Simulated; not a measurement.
# GeMn3Co4Si4, PBE: a self-consistent calculation at fixed positions

Program: an electronic-structure code (development build), plane waves with its own PAW datasets. The cell is a stack of two films. It was generated, and needn't be a real material.

## Input

Lengths are in Å, energies in eV and positions fractional. Keys for the starting density, mixing and convergence are left out.

```yaml
crystal:
  lattice:
    - [3.99612, -0.002964, 0.015053]
    - [-0.002964, 4.044728, 0.002496]
    - [0.033885, 0.005619, 9.078396]
  atoms:
    - { symbol: Ge, position: [0.056759, 0.37045, 0.253245] }
    - { symbol: Mn, position: [0.573994, 0.823189, 0.25495] }
    - { symbol: Mn, position: [0.031243, 0.804778, 0.076502] }
    - { symbol: Mn, position: [0.499703, 0.310455, 0.078713] }
    - { symbol: Co, position: [0.199285, 0.59422, 0.743202] }
    - { symbol: Co, position: [0.365179, 0.334668, 0.467822] }
    - { symbol: Co, position: [0.706237, 0.868783, 0.610265] }
    - { symbol: Co, position: [0.875819, 0.163846, 0.889201] }
    - { symbol: Si, position: [0.893062, 0.309531, 0.570544] }
    - { symbol: Si, position: [0.6522, 0.657291, 0.863938] }
    - { symbol: Si, position: [0.327271, 0.11511, 0.756546] }
    - { symbol: Si, position: [0.258628, 0.856825, 0.478975] }
kpoints:
  mp_grid: { grid: [5, 5, 2], shift: [0.5, 0.0, 0.5] }
magnetization:
  spin_polarized: false
scf:
  occupations: { method: methfessel_paxton, width: 0.0695 }
  lower_state_search: "off"
hamiltonian:
  pseudopotentials: { kind: paw }
  xc: pbe
basis:
  ecutwfc: 420
```

## Result

- Free energy: -39036.6022 eV per cell, -3253.0502 eV per atom (its zero depends on the PAW datasets)
- Energy extrapolated to zero smearing: -39036.6013 eV per cell
- Valence electrons: 143
- k-points at the start of the run: 25
- Spin: not polarised

Electrons near each atom are the smooth valence density's integral over a sphere (radii in Å: Ge 1.40, Mn 1.40, Co 1.39, Si 1.40). The spheres may overlap, only waves up to 11 Å⁻¹ are summed, and the values aren't ionic charges.

| Atom | Electrons |
|---|---|
| Ge 1 | 13.18 |
| Mn 2 | 14.54 |
| Mn 3 | 14.64 |
| Mn 4 | 14.63 |
| Co 5 | 17.77 |
| Co 6 | 17.74 |
| Co 7 | 17.70 |
| Co 8 | 17.41 |
| Si 9 | 4.53 |
| Si 10 | 4.16 |
| Si 11 | 4.52 |
| Si 12 | 4.49 |

Long-wave Fourier components of the smooth valence density, as its integral over the cell times exp(-iG·r), in electrons:

| h k l | d, Å | Re | Im |
|---|---|---|---|
| 0 0 1 | 9.078 | 3.64 | 0.18 |
| 0 0 2 | 4.539 | -4.77 | -13.8 |
| 0 1 0 | 4.045 | -3.84 | -3.18 |
| 1 0 0 | 3.996 | 0.01 | -2.23 |
| 0 1 1 | 3.696 | -1.34 | -1.34 |
| 0 1 -1 | 3.693 | 9.68 | -7.57 |
| 1 0 1 | 3.667 | 13.9 | 17.2 |
| 1 0 -1 | 3.647 | 20.9 | -2.27 |
| 0 0 3 | 3.026 | -7.71 | 1.73 |
| 0 1 2 | 3.022 | 31.6 | -22.0 |
| 0 1 -2 | 3.018 | -13.6 | -15.2 |
| 1 0 2 | 3.011 | -5.10 | 12.3 |
| 1 0 -2 | 2.988 | -13.4 | -2.47 |
| 1 -1 0 | 2.845 | 7.18 | 26.3 |

This state isn't known to be the ground state.
